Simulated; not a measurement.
# TeEr2, HSE06: a self-consistent calculation at fixed positions

Program: an electronic-structure code (development build), plane waves with its own PAW datasets. The cell is a known structure type with other elements put in, at an estimated volume. It was generated, and needn't be a real material.

## Input

Lengths are in Å, energies in eV and positions fractional. Keys for the starting density, mixing and convergence are left out.

```yaml
crystal:
  lattice:
    - [0.0, 3.755097, 3.755097]
    - [3.755097, 0.0, 3.755097]
    - [3.755097, 3.755097, 0.0]
  atoms:
    - { symbol: Te, position: [0.0, 0.0, 0.0], spin: 0.0 }
    - { symbol: Er, position: [0.25, 0.25, 0.25], spin: 3.0 }
    - { symbol: Er, position: [0.75, 0.75, 0.75], spin: 3.0 }
kpoints:
  mp_grid: { grid: [3, 3, 3], shift: [0, 0, 0] }
magnetization:
  spin_polarized: true
scf:
  occupations: { method: fermi_dirac }
hamiltonian:
  pseudopotentials: { kind: paw }
  xc: hse06
basis:
  ecutwfc: 420
```

## Result

The hybrid ran on the mesh above. Its free energy and density were then corrected to a 4×4×4 mesh, by adding the change that a PBE run showed between the two meshes.

- Free energy: -31160.1853 eV per cell, -10386.7284 eV per atom (its zero depends on the PAW datasets)
- Valence electrons: 60
- Spin: collinear
- Total spin moment of the cell: about 7.9 μB

Electrons near each atom are the smooth valence density's integral over a sphere (radii in Å: Te 1.40, Er 1.40). The spheres may overlap, only waves up to 11 Å⁻¹ are summed, and the values aren't ionic charges. The spin moments are the program's own, from other spheres that don't overlap.

| Atom | Electrons | Spin moment, μB |
|---|---|---|
| Te 1 | 14.14 | -0.03 |
| Er 2 | 19.70 | 3.52 |
| Er 3 | 19.70 | 3.52 |

Long-wave Fourier components of the smooth valence density, as its integral over the cell times exp(-iG·r), in electrons:

| h k l | d, Å | Re | Im |
|---|---|---|---|
| 0 1 0 | 4.336 | 12.0 | 0.00 |
| 1 0 0 | 4.336 | 12.0 | 0.00 |
| 1 1 1 | 4.336 | 12.0 | 0.00 |
| 0 0 1 | 4.336 | 12.0 | 0.00 |
| 1 1 0 | 3.755 | -21.3 | 0.00 |
| 0 1 1 | 3.755 | -21.3 | 0.00 |
| 1 0 1 | 3.755 | -21.3 | 0.00 |
| 1 -1 0 | 2.655 | 34.6 | 0.00 |
| 0 1 -1 | 2.655 | 34.6 | 0.00 |
| 1 0 -1 | 2.655 | 34.6 | 0.00 |
| 1 2 1 | 2.655 | 34.6 | 0.00 |
| 2 1 1 | 2.655 | 34.6 | 0.00 |
| 1 1 2 | 2.655 | 34.6 | 0.00 |
| 0 2 1 | 2.264 | 6.90 | 0.00 |

This state isn't known to be the ground state. A hybrid can settle in a wrong state on a partly filled d or f shell, so these values are doubtful.
